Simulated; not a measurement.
# Au8Ho2, PBE: a self-consistent calculation at fixed positions

Program: an electronic-structure code (development build), plane waves with its own PAW datasets. The cell matches entry 1510539 of the Crystallography Open Database, at 1.001 times its volume per atom.

## Input

Lengths are in Å, energies in eV and positions fractional. Keys for the starting density, mixing and convergence are left out.

```yaml
crystal:
  lattice:
    - [-3.32777274, 3.32777274, 2.08767298]
    - [6.65554549, -6.65554549, 4.17534597]
    - [3.32777274, 3.32777274, -2.08767298]
  atoms:
    - { symbol: Au, position: [0.4, 0.1, 0.6], spin: 0.0 }
    - { symbol: Au, position: [0.4, 0.6, 0.6], spin: 0.0 }
    - { symbol: Au, position: [0.2, 0.3, 0.8], spin: 0.0 }
    - { symbol: Au, position: [0.2, 0.8, 0.8], spin: 0.0 }
    - { symbol: Au, position: [0.6, 0.4, 0.4], spin: 0.0 }
    - { symbol: Au, position: [0.6, 0.9, 0.4], spin: 0.0 }
    - { symbol: Au, position: [0.8, 0.2, 0.2], spin: 0.0 }
    - { symbol: Au, position: [0.8, 0.7, 0.2], spin: 0.0 }
    - { symbol: Ho, position: [0.0, 0.0, 0.0], spin: 4.0 }
    - { symbol: Ho, position: [0.0, 0.5, 0.0], spin: -4.0 }
kpoints:
  mp_grid: { grid: [5, 3, 4], shift: [0.0, 0.0, 0.0] }
magnetization:
  spin_polarized: true
scf:
  occupations: { method: fermi_dirac, width: 0.0133 }
hamiltonian:
  pseudopotentials: { kind: paw }
  xc: pbe
basis:
  ecutwfc: 420
```

## Result

- Free energy: -127838.3415 eV per cell, -12783.8342 eV per atom (its zero depends on the PAW datasets)
- Energy extrapolated to zero smearing: -127838.3365 eV per cell
- Valence electrons: 194
- k-points at the start of the run: 31
- Spin: collinear
- Total spin moment of the cell: about 0.0 μB

Electrons near each atom are the smooth valence density's integral over a sphere (radii in Å: Au 1.40, Ho 1.40). The spheres may overlap, only waves up to 11 Å⁻¹ are summed, and the values aren't ionic charges. The spin moments are the program's own, from other spheres that don't overlap.

| Atom | Electrons | Spin moment, μB |
|---|---|---|
| Au 1 | 17.88 | 0.00 |
| Au 2 | 17.88 | 0.00 |
| Au 3 | 17.88 | 0.00 |
| Au 4 | 17.88 | 0.00 |
| Au 5 | 17.88 | 0.00 |
| Au 6 | 17.88 | 0.00 |
| Au 7 | 17.88 | 0.00 |
| Au 8 | 17.88 | 0.00 |
| Ho 9 | 19.00 | 3.67 |
| Ho 10 | 19.00 | -3.67 |

Long-wave Fourier components of the smooth valence density, as its integral over the cell times exp(-iG·r), in electrons:

| h k l | d, Å | Re | Im |
|---|---|---|---|
| 1 -2 0 | 4.706 | 3.27 | 0.00 |
| 0 0 1 | 4.706 | 3.27 | 0.00 |
| 0 2 0 | 3.537 | 3.23 | 0.00 |
| 0 2 -1 | 3.537 | 3.24 | 0.00 |
| 1 0 0 | 3.537 | 3.24 | 0.00 |
| 1 0 -1 | 3.537 | 3.23 | 0.00 |
| 1 -2 -1 | 3.328 | 3.24 | 0.00 |
| 1 -2 1 | 3.328 | 3.26 | 0.00 |
| 1 -4 0 | 2.424 | 97.3 | 0.00 |
| 1 -4 1 | 2.424 | 4.16 | 0.00 |
| 0 2 1 | 2.424 | 4.17 | 0.00 |
| 0 2 -2 | 2.424 | 97.3 | 0.00 |
| 1 0 1 | 2.424 | 97.3 | 0.00 |
| 1 0 -2 | 2.424 | 4.16 | 0.00 |

This state isn't known to be the ground state. An open f shell has many self-consistent states, and a run often ends in a higher one.
